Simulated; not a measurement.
# Pt3Sn3Zn3Rh2Bi2, PBE: a self-consistent calculation at fixed positions

Program: an electronic-structure code (development build), plane waves with its own PAW datasets. The cell is a stack of two films. It was generated, and needn't be a real material.

## Input

Lengths are in Å, energies in eV and positions fractional. Keys for the starting density, mixing and convergence are left out.

```yaml
crystal:
  lattice:
    - [4.277666, -0.006317, 0.022843]
    - [-2.133362, -3.710222, 0.00612]
    - [0.093437, -0.082854, 17.351915]
  atoms:
    - { symbol: Pt, position: [0.394699, 0.25344, 0.084491] }
    - { symbol: Pt, position: [0.03396, 0.658632, 0.30636] }
    - { symbol: Pt, position: [0.754566, 0.967245, 0.513903] }
    - { symbol: Sn, position: [0.729679, 0.895293, 0.19014] }
    - { symbol: Sn, position: [0.42058, 0.272802, 0.404579] }
    - { symbol: Sn, position: [0.143414, 0.622379, 0.628639] }
    - { symbol: Zn, position: [0.74947, 0.986834, 0.035027] }
    - { symbol: Zn, position: [0.473009, 0.311912, 0.242851] }
    - { symbol: Zn, position: [0.158353, 0.725448, 0.459173] }
    - { symbol: Rh, position: [0.756083, 0.092264, 0.855959] }
    - { symbol: Rh, position: [0.760917, 0.18353, 0.704117] }
    - { symbol: Bi, position: [0.368179, 0.390858, 0.919054] }
    - { symbol: Bi, position: [0.045873, 0.779283, 0.796124] }
kpoints:
  mp_grid: { grid: [5, 5, 1], shift: [0.5, 0.5, 0.5] }
magnetization:
  spin_polarized: false
scf:
  occupations: { method: fermi_dirac }
  lower_state_search: "off"
hamiltonian:
  pseudopotentials: { kind: paw }
  xc: pbe
basis:
  ecutwfc: 420
```

## Result

- Free energy: -103194.7330 eV per cell, -7938.0564 eV per atom (its zero depends on the PAW datasets)
- Energy extrapolated to zero smearing: -103194.6259 eV per cell
- Valence electrons: 196
- k-points at the start of the run: 13
- Spin: not polarised

Electrons near each atom are the smooth valence density's integral over a sphere (radii in Å: Pt 1.40, Sn 1.40, Zn 1.40, Rh 1.40, Bi 1.40). The spheres may overlap, only waves up to 11 Å⁻¹ are summed, and the values aren't ionic charges.

| Atom | Electrons |
|---|---|
| Pt 1 | 16.91 |
| Pt 2 | 16.98 |
| Pt 3 | 16.87 |
| Sn 4 | 12.29 |
| Sn 5 | 12.33 |
| Sn 6 | 12.48 |
| Zn 7 | 11.31 |
| Zn 8 | 11.69 |
| Zn 9 | 11.75 |
| Rh 10 | 16.63 |
| Rh 11 | 16.49 |
| Bi 12 | 12.98 |
| Bi 13 | 13.05 |

Long-wave Fourier components of the smooth valence density, as its integral over the cell times exp(-iG·r), in electrons:

| h k l | d, Å | Re | Im |
|---|---|---|---|
| 0 0 1 | 17.351 | -1.07 | -1.62 |
| 0 0 2 | 8.675 | -5.89 | 9.26 |
| 0 0 3 | 5.784 | -12.6 | -5.26 |
| 0 0 4 | 4.338 | 4.72 | -3.66 |
| 0 1 0 | 3.713 | 18.8 | -10.0 |
| 1 0 0 | 3.711 | -0.96 | 14.8 |
| 1 -1 0 | 3.702 | -8.75 | 1.24 |
| 1 0 1 | 3.640 | -32.3 | 25.6 |
| 0 1 1 | 3.638 | 10.4 | -14.5 |
| 0 1 -1 | 3.624 | 4.58 | -33.3 |
| 1 -1 1 | 3.624 | 2.32 | -18.0 |
| 1 0 -1 | 3.619 | -5.95 | -10.5 |
| 1 -1 -1 | 3.617 | 50.9 | 30.7 |
| 0 0 5 | 3.470 | -19.8 | -33.5 |

This state isn't known to be the ground state.
